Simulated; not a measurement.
# Eu2CoO6W, PBE: a self-consistent calculation at fixed positions

Program: an electronic-structure code (development build), plane waves with its own PAW datasets. The cell is disordered. It was generated, and needn't be a real material.

## Input

Lengths are in Å, energies in eV and positions fractional. Keys for the starting density, mixing and convergence are left out.

```yaml
crystal:
  lattice:
    - [5.415756, 0.693109, -0.395629]
    - [0.044137, 5.431392, -0.07838]
    - [-0.905242, 0.494162, 4.911702]
  atoms:
    - { symbol: Eu, position: [0.465641, 0.220242, 0.271245] }
    - { symbol: Eu, position: [0.977002, 0.82129, 0.224944] }
    - { symbol: Co, position: [0.546486, 0.659577, 0.540363] }
    - { symbol: O, position: [0.910229, 0.706861, 0.74252] }
    - { symbol: O, position: [0.253626, 0.617662, 0.944437] }
    - { symbol: O, position: [0.267092, 0.476789, 0.658222] }
    - { symbol: O, position: [0.857682, 0.4139, 0.382347] }
    - { symbol: O, position: [0.035377, 0.3845, 0.822675] }
    - { symbol: O, position: [0.570522, 0.641529, 0.063393] }
    - { symbol: W, position: [0.25621, 0.01166, 0.744954] }
kpoints:
  mp_grid: { grid: [4, 4, 4], shift: [0.0, 0.0, 0.5] }
magnetization:
  spin_polarized: false
scf:
  occupations: { method: fermi_dirac }
  lower_state_search: "off"
hamiltonian:
  pseudopotentials: { kind: paw }
  xc: pbe
basis:
  ecutwfc: 420
```

## Result

- Free energy: -36418.3610 eV per cell, -3641.8361 eV per atom (its zero depends on the PAW datasets)
- Energy extrapolated to zero smearing: -36417.5387 eV per cell
- Valence electrons: 101
- k-points at the start of the run: 32
- Spin: not polarised

Electrons near each atom are the smooth valence density's integral over a sphere (radii in Å: Eu 1.40, Co 1.39, O 0.95, W 1.40). The spheres may overlap, only waves up to 11 Å⁻¹ are summed, and the values aren't ionic charges.

| Atom | Electrons |
|---|---|
| Eu 1 | 14.79 |
| Eu 2 | 14.75 |
| Co 3 | 16.43 |
| O 4 | 5.49 |
| O 5 | 5.53 |
| O 6 | 5.49 |
| O 7 | 5.43 |
| O 8 | 5.43 |
| O 9 | 5.43 |
| W 10 | 12.08 |

Long-wave Fourier components of the smooth valence density, as its integral over the cell times exp(-iG·r), in electrons:

| h k l | d, Å | Re | Im |
|---|---|---|---|
| 0 1 0 | 5.343 | -11.6 | 16.8 |
| 1 0 0 | 5.250 | -7.13 | -10.0 |
| 0 0 1 | 4.841 | -9.47 | -1.04 |
| 1 0 -1 | 4.110 | -3.06 | -10.4 |
| 1 1 0 | 4.087 | -2.78 | -1.28 |
| 0 1 1 | 3.822 | -0.43 | -6.61 |
| 1 -1 0 | 3.476 | 13.2 | -11.9 |
| 0 1 -1 | 3.392 | 10.7 | 4.28 |
| 1 1 -1 | 3.297 | -19.0 | 16.6 |
| 1 -1 -1 | 3.221 | 10.7 | 0.48 |
| 1 0 1 | 3.183 | 23.8 | -2.43 |
| 1 1 1 | 2.974 | 17.7 | 6.14 |
| 0 2 0 | 2.672 | -9.82 | -8.92 |
| 2 0 0 | 2.625 | 18.6 | 3.96 |

This state isn't known to be the ground state.
